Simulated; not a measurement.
# Li6Sb2, r2SCAN: a self-consistent calculation at fixed positions

Program: an electronic-structure code (development build), plane waves with its own PAW datasets. The cell is a known structure type with other elements put in, at an estimated volume. It was generated, and needn't be a real material.

## Input

Lengths are in Å, energies in eV and positions fractional. Keys for the starting density, mixing and convergence are left out.

```yaml
crystal:
  lattice:
    - [4.485568, 0.0, 0.0]
    - [-2.242784, 3.884621, 0.0]
    - [0.0, 0.0, 8.015807]
  atoms:
    - { symbol: Li, position: [0.0, 0.0, 0.25] }
    - { symbol: Li, position: [0.0, 0.0, 0.75] }
    - { symbol: Li, position: [0.3333, 0.6667, 0.5839] }
    - { symbol: Li, position: [0.6666, 0.3333, 0.0839] }
    - { symbol: Li, position: [0.3333, 0.6667, 0.9161] }
    - { symbol: Li, position: [0.6667, 0.3334, 0.4161] }
    - { symbol: Sb, position: [0.3333, 0.6667, 0.25] }
    - { symbol: Sb, position: [0.6666, 0.3333, 0.75] }
kpoints:
  mp_grid: { grid: [5, 5, 3], shift: [0.0, 0.0, 0.5] }
magnetization:
  spin_polarized: false
scf:
  occupations: { method: fermi_dirac, width: 0.0842 }
  lower_state_search: "off"
hamiltonian:
  pseudopotentials: { kind: paw }
  xc: r2scan
basis:
  ecutwfc: 500
```

## Result

- Free energy: -14234.7286 eV per cell, -1779.3411 eV per atom (its zero depends on the PAW datasets)
- Energy extrapolated to zero smearing: -14234.7285 eV per cell
- Valence electrons: 48
- k-points at the start of the run: 38
- Spin: not polarised

Electrons near each atom are the smooth valence density's integral over a sphere (radii in Å: Li 1.40, Sb 1.40). The spheres may overlap, only waves up to 11 Å⁻¹ are summed, and the values aren't ionic charges.

| Atom | Electrons |
|---|---|
| Li 1 | 2.92 |
| Li 2 | 2.92 |
| Li 3 | 2.73 |
| Li 4 | 2.73 |
| Li 5 | 2.73 |
| Li 6 | 2.73 |
| Sb 7 | 13.37 |
| Sb 8 | 13.37 |

Long-wave Fourier components of the smooth valence density, as its integral over the cell times exp(-iG·r), in electrons:

| h k l | d, Å | Re | Im |
|---|---|---|---|
| 0 0 2 | 4.008 | -22.2 | 0.00 |
| 0 1 0 | 3.885 | -10.9 | 0.00 |
| 1 0 0 | 3.885 | -10.9 | 0.00 |
| 1 -1 0 | 3.885 | -10.9 | 0.00 |
| 0 1 1 | 3.496 | 14.0 | 0.00 |
| 0 1 -1 | 3.496 | -14.0 | 0.00 |
| 1 0 1 | 3.496 | -14.0 | -0.01 |
| 1 0 -1 | 3.496 | 14.0 | 0.00 |
| 1 -1 1 | 3.496 | 14.0 | 0.00 |
| 1 -1 -1 | 3.496 | -14.0 | 0.00 |
| 0 1 2 | 2.789 | 2.97 | 0.00 |
| 0 1 -2 | 2.789 | 2.97 | 0.00 |
| 1 0 2 | 2.789 | 2.98 | 0.00 |
| 1 0 -2 | 2.789 | 2.98 | 0.00 |

This state isn't known to be the ground state.
